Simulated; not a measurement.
# Si4Pr2, a composed functional: a self-consistent calculation at fixed positions

Program: an electronic-structure code (development build), plane waves with its own PAW datasets. The cell is a known structure type with other elements put in, at an estimated volume. It was generated, and needn't be a real material.

## Input

Lengths are in Å, energies in eV and positions fractional. Keys for the starting density, mixing and convergence are left out.

```yaml
crystal:
  lattice:
    - [0.0, 4.29968071, 0.0]
    - [4.29968071, 0.0, 0.0]
    - [2.14983985, 2.14983985, -6.9049995]
  atoms:
    - { symbol: Si, position: [0.416, 0.416, 0.168] }
    - { symbol: Si, position: [0.166, 0.666, 0.668] }
    - { symbol: Si, position: [0.334, 0.834, 0.332] }
    - { symbol: Si, position: [0.584, 0.584, 0.832] }
    - { symbol: Pr, position: [0.0, 0.0, 0.0] }
    - { symbol: Pr, position: [0.75, 0.25, 0.5] }
kpoints:
  mp_grid: { grid: [5, 5, 3], shift: [0.5, 0.5, 0.5] }
magnetization:
  spin_polarized: false
scf:
  occupations: { method: gaussian, width: 0.1529 }
  lower_state_search: "off"
hamiltonian:
  pseudopotentials: { kind: paw }
  xc: { exchange: rpw86, correlation: none }
basis:
  ecutwfc: 420
```

## Result

- Free energy: -16339.7106 eV per cell, -2723.2851 eV per atom (its zero depends on the PAW datasets)
- Energy extrapolated to zero smearing: -16339.5527 eV per cell
- Valence electrons: 42
- k-points at the start of the run: 24
- Spin: not polarised

Electrons near each atom are the smooth valence density's integral over a sphere (radii in Å: Si 1.40, Pr 1.40). The spheres may overlap, only waves up to 11 Å⁻¹ are summed, and the values aren't ionic charges.

| Atom | Electrons |
|---|---|
| Si 1 | 3.57 |
| Si 2 | 3.57 |
| Si 3 | 3.57 |
| Si 4 | 3.57 |
| Pr 5 | 10.42 |
| Pr 6 | 10.42 |

Long-wave Fourier components of the smooth valence density, as its integral over the cell times exp(-iG·r), in electrons:

| h k l | d, Å | Re | Im |
|---|---|---|---|
| 0 1 0 | 4.105 | 4.37 | -4.37 |
| 0 1 1 | 4.105 | 4.37 | 4.37 |
| 1 0 0 | 4.105 | 4.37 | 4.37 |
| 1 0 1 | 4.105 | 4.37 | -4.37 |
| 0 0 2 | 3.453 | 10.0 | 0.00 |
| 0 1 -1 | 3.142 | 5.91 | 5.91 |
| 1 0 -1 | 3.142 | 5.91 | -5.91 |
| 0 1 2 | 3.142 | 5.91 | -5.91 |
| 1 0 2 | 3.142 | 5.91 | 5.91 |
| 1 1 0 | 2.783 | 11.6 | 0.00 |
| 1 1 2 | 2.783 | 11.6 | 0.00 |
| 1 -1 1 | 2.783 | 11.6 | 0.00 |
| 1 -1 -1 | 2.783 | 11.6 | 0.00 |
| 0 1 3 | 2.324 | 4.21 | 4.21 |

This state isn't known to be the ground state.
